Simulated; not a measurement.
# OsF6Se, PBE: a self-consistent calculation at fixed positions

Program: an electronic-structure code (development build), plane waves with its own PAW datasets. The cell is a known structure type with other elements put in, at an estimated volume. It was generated, and needn't be a real material.

## Input

Lengths are in Å, energies in eV and positions fractional. Keys for the starting density, mixing and convergence are left out.

```yaml
crystal:
  lattice:
    - [4.8387, 0.0, 0.0]
    - [-0.604774, 4.800754, 0.0]
    - [-0.604774, -0.685736, 4.751534]
  atoms:
    - { symbol: Os, position: [0.0, 0.0, 0.0] }
    - { symbol: F, position: [0.717, 0.789, 0.103] }
    - { symbol: F, position: [0.103, 0.717, 0.789] }
    - { symbol: F, position: [0.789, 0.103, 0.717] }
    - { symbol: F, position: [0.283, 0.211, 0.897] }
    - { symbol: F, position: [0.897, 0.283, 0.211] }
    - { symbol: F, position: [0.211, 0.897, 0.283] }
    - { symbol: Se, position: [0.5, 0.5, 0.5] }
kpoints:
  mp_grid: { grid: [4, 4, 4], shift: [0.0, 0.0, 0.0] }
magnetization:
  spin_polarized: false
scf:
  occupations: { method: fermi_dirac }
  lower_state_search: "off"
hamiltonian:
  pseudopotentials: { kind: paw }
  xc: pbe
basis:
  ecutwfc: 420
```

## Result

- Free energy: -21694.8548 eV per cell, -2711.8568 eV per atom (its zero depends on the PAW datasets)
- Energy extrapolated to zero smearing: -21694.7108 eV per cell
- Valence electrons: 74
- k-points at the start of the run: 14
- Spin: not polarised

Electrons near each atom are the smooth valence density's integral over a sphere (radii in Å: Os 1.40, F 0.96, Se 1.40). The spheres may overlap, only waves up to 11 Å⁻¹ are summed, and the values aren't ionic charges.

| Atom | Electrons |
|---|---|
| Os 1 | 17.60 |
| F 2 | 6.80 |
| F 3 | 6.80 |
| F 4 | 6.80 |
| F 5 | 6.80 |
| F 6 | 6.80 |
| F 7 | 6.80 |
| Se 8 | 14.46 |

Long-wave Fourier components of the smooth valence density, as its integral over the cell times exp(-iG·r), in electrons:

| h k l | d, Å | Re | Im |
|---|---|---|---|
| 0 0 1 | 4.752 | 9.26 | 0.00 |
| 1 0 0 | 4.752 | 9.26 | 0.00 |
| 0 1 0 | 4.752 | 9.26 | 0.00 |
| 0 1 -1 | 3.629 | 19.4 | 0.00 |
| 1 0 -1 | 3.629 | 19.4 | 0.00 |
| 1 -1 0 | 3.629 | 19.4 | 0.00 |
| 1 0 1 | 3.143 | 22.4 | 0.00 |
| 0 1 1 | 3.143 | 22.4 | 0.00 |
| 1 1 0 | 3.143 | 22.4 | 0.00 |
| 1 -1 1 | 2.884 | 4.45 | 0.00 |
| 1 -1 -1 | 2.884 | 4.45 | 0.00 |
| 1 1 -1 | 2.884 | 4.45 | 0.00 |
| 1 1 1 | 2.419 | -24.0 | 0.00 |
| 0 0 2 | 2.376 | 1.65 | 0.00 |

This state isn't known to be the ground state.
